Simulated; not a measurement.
# C, a composed functional: a self-consistent calculation at fixed positions

Program: an electronic-structure code (development build), plane waves with its own PAW datasets. The system is an isolated atom, molecule or cluster in a periodic box.

## Input

Lengths are in Å, energies in eV and positions fractional. Keys for the starting density, mixing and convergence are left out.

```yaml
crystal:
  lattice:
    - [11.024686, 0.0, 0.0]
    - [0.0, 9.465799, 0.0]
    - [0.0, 0.0, 9.557169]
  atoms:
    - { symbol: C, position: [0.687911, 0.97924, 0.127526] }
kpoints:
  mp_grid: { grid: [1, 1, 1], shift: [0.0, 0.0, 0.0] }
magnetization:
  spin_polarized: false
scf:
  occupations: { method: fermi_dirac }
  lower_state_search: "off"
hamiltonian:
  pseudopotentials: { kind: paw }
  xc: { exchange: r2scan, correlation: pbesol }
basis:
  ecutwfc: 500
```

## Result

- Free energy: -242.8381 eV per cell, -242.8381 eV per atom (its zero depends on the PAW datasets)
- Energy extrapolated to zero smearing: -242.6471 eV per cell
- Valence electrons: 4
- k-points at the start of the run: 1
- Spin: not polarised

Electrons near each atom are the smooth valence density's integral over a sphere (radii in Å: C 1.06). The spheres may overlap, only waves up to 11 Å⁻¹ are summed, and the values aren't ionic charges.

| Atom | Electrons |
|---|---|
| C 1 | 2.86 |

Long-wave Fourier components of the smooth valence density, as its integral over the cell times exp(-iG·r), in electrons:

| h k l | d, Å | Re | Im |
|---|---|---|---|
| 1 0 0 | 11.025 | -1.44 | 3.51 |
| 0 0 1 | 9.557 | 2.59 | -2.68 |
| 0 1 0 | 9.466 | 3.69 | 0.48 |
| 1 0 1 | 7.221 | 1.41 | 3.24 |
| 1 0 -1 | 7.221 | -3.29 | 1.31 |
| 1 1 0 | 7.182 | -1.76 | 3.07 |
| 1 -1 0 | 7.182 | -0.91 | 3.42 |
| 0 1 1 | 6.725 | 2.72 | -2.16 |
| 0 1 -1 | 6.725 | 2.07 | 2.79 |
| 1 1 1 | 5.741 | 0.92 | 3.18 |
| 1 1 -1 | 5.741 | -3.20 | 0.81 |
| 1 -1 1 | 5.741 | 1.70 | 2.83 |
| 1 -1 -1 | 5.741 | -2.88 | 1.61 |
| 2 0 0 | 5.512 | -2.31 | -2.29 |

A later search on this cell and these settings reached a state 32 meV per atom lower, so the state above isn't the ground state.
